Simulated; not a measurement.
# Si4Hf4Pt4, r2SCAN: a self-consistent calculation at fixed positions

Program: an electronic-structure code (development build), plane waves with its own PAW datasets. The cell is a slab in vacuum. It was generated, and needn't be a real material.

## Input

Lengths are in Å, energies in eV and positions fractional. Keys for the starting density, mixing and convergence are left out.

```yaml
crystal:
  lattice:
    - [7.51408, 0.0, 0.0]
    - [0.065492, 6.620534, 0.0]
    - [0.0, 0.0, 12.670495]
  atoms:
    - { symbol: Si, position: [0.614289, 0.752314, 0.078335] }
    - { symbol: Si, position: [0.126571, 0.730097, 0.230384] }
    - { symbol: Si, position: [0.881327, 0.253409, 0.076547] }
    - { symbol: Si, position: [0.381264, 0.239149, 0.23504] }
    - { symbol: Hf, position: [0.174832, 0.019817, 0.078322] }
    - { symbol: Hf, position: [0.682605, 0.469663, 0.233848] }
    - { symbol: Hf, position: [0.326915, 0.527712, 0.080752] }
    - { symbol: Hf, position: [0.829794, 0.966326, 0.23303] }
    - { symbol: Pt, position: [0.568294, 0.141997, 0.077232] }
    - { symbol: Pt, position: [0.06569, 0.35566, 0.231901] }
    - { symbol: Pt, position: [0.943121, 0.653349, 0.07865] }
    - { symbol: Pt, position: [0.4449, 0.844901, 0.233972] }
kpoints:
  mp_grid: { grid: [3, 3, 1], shift: [0.5, 0.0, 0.0] }
magnetization:
  spin_polarized: false
scf:
  occupations: { method: fermi_dirac, width: 0.1251 }
  lower_state_search: "off"
hamiltonian:
  pseudopotentials: { kind: paw }
  xc: r2scan
basis:
  ecutwfc: 500
```

## Result

- Free energy: -115633.9283 eV per cell, -9636.1607 eV per atom (its zero depends on the PAW datasets)
- Energy extrapolated to zero smearing: -115633.6495 eV per cell
- Valence electrons: 192
- k-points at the start of the run: 5
- Spin: not polarised

Electrons near each atom are the smooth valence density's integral over a sphere (radii in Å: Si 1.40, Hf 1.40, Pt 1.40). The spheres may overlap, only waves up to 11 Å⁻¹ are summed, and the values aren't ionic charges.

| Atom | Electrons |
|---|---|
| Si 1 | 3.51 |
| Si 2 | 3.58 |
| Si 3 | 3.45 |
| Si 4 | 3.41 |
| Hf 5 | 23.77 |
| Hf 6 | 23.76 |
| Hf 7 | 23.83 |
| Hf 8 | 23.76 |
| Pt 9 | 17.02 |
| Pt 10 | 17.06 |
| Pt 11 | 17.05 |
| Pt 12 | 17.05 |

Long-wave Fourier components of the smooth valence density, as its integral over the cell times exp(-iG·r), in electrons:

| h k l | d, Å | Re | Im |
|---|---|---|---|
| 0 0 1 | 12.671 | 91.5 | -137 |
| 1 0 0 | 7.514 | 1.31 | 0.53 |
| 0 1 0 | 6.620 | -0.09 | 2.97 |
| 1 0 1 | 6.463 | 13.7 | -20.1 |
| 1 0 -1 | 6.463 | -12.5 | -17.9 |
| 0 0 2 | 6.335 | -36.4 | -88.7 |
| 0 1 1 | 5.868 | 3.11 | 2.56 |
| 0 1 -1 | 5.868 | -1.11 | 0.56 |
| 1 1 0 | 4.992 | 6.73 | 1.20 |
| 1 -1 0 | 4.943 | 5.02 | 0.38 |
| 1 0 2 | 4.843 | -16.1 | -37.4 |
| 1 0 -2 | 4.843 | 14.6 | -35.7 |
| 1 1 1 | 4.644 | -2.33 | 7.77 |
| 1 1 -1 | 4.644 | 11.3 | 16.8 |

This state isn't known to be the ground state.
